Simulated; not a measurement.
# NBa2H, LDA with spin-orbit coupling: a self-consistent calculation at fixed positions

Program: an electronic-structure code (development build), plane waves with its own PAW datasets. The cell matches entry 4030485 of the Crystallography Open Database, at 1.009 times its volume per atom.

## Input

Lengths are in Å, energies in eV and positions fractional. Keys for the starting density, mixing and convergence are left out.

```yaml
crystal:
  lattice:
    - [4.03745, 0.0, 0.0]
    - [-2.018725, 3.496536, 0.0]
    - [0.0, -2.331021, 6.850428]
  atoms:
    - { symbol: "N", position: [0.5, 0.0, 0.5] }
    - { symbol: Ba, position: [0.24004, 0.48008, 0.72012] }
    - { symbol: Ba, position: [0.75996, 0.51992, 0.27988] }
    - { symbol: H, position: [0.0, 0.0, 0.0] }
kpoints:
  mp_grid: { grid: [5, 5, 3], shift: [0.0, 0.5, 0.0] }
magnetization:
  noncollinear: true
  spin_orbit: true
scf:
  occupations: { method: fermi_dirac }
hamiltonian:
  pseudopotentials: { kind: paw_fr }
  xc: lda
basis:
  ecutwfc: 420
```

## Result

- Free energy: -11960.1980 eV per cell, -2990.0495 eV per atom (its zero depends on the PAW datasets)
- Energy extrapolated to zero smearing: -11960.1972 eV per cell
- Valence electrons: 26
- k-points at the start of the run: 24
- Spin: spinor wavefunctions, with every site's spin moment under 0.01 μB

Electrons near each atom are the smooth valence density's integral over a sphere (radii in Å: N 1.02, Ba 1.40, H 0.66). The spheres may overlap, only waves up to 11 Å⁻¹ are summed, and the values aren't ionic charges.

| Atom | Electrons |
|---|---|
| N 1 | 4.61 |
| Ba 2 | 7.41 |
| Ba 3 | 7.41 |
| H 4 | 0.58 |

Long-wave Fourier components of the smooth valence density, as its integral over the cell times exp(-iG·r), in electrons:

| h k l | d, Å | Re | Im |
|---|---|---|---|
| 0 0 1 | 6.850 | -6.88 | 0.00 |
| 1 0 0 | 3.447 | -2.56 | 0.00 |
| 1 -1 0 | 3.447 | -2.56 | 0.00 |
| 0 1 -1 | 3.447 | -2.56 | 0.00 |
| 0 0 2 | 3.425 | -3.19 | 0.00 |
| 1 0 -1 | 3.310 | -3.40 | 0.00 |
| 1 -1 1 | 3.310 | -3.40 | 0.00 |
| 0 1 0 | 3.310 | -3.40 | 0.00 |
| 1 0 1 | 2.891 | 10.5 | 0.00 |
| 1 -1 -1 | 2.891 | 10.5 | 0.00 |
| 0 1 -2 | 2.891 | 10.5 | 0.00 |
| 1 0 -2 | 2.663 | -0.78 | 0.00 |
| 1 -1 2 | 2.663 | -0.78 | 0.00 |
| 0 1 1 | 2.663 | -0.78 | 0.00 |

This state isn't known to be the ground state.
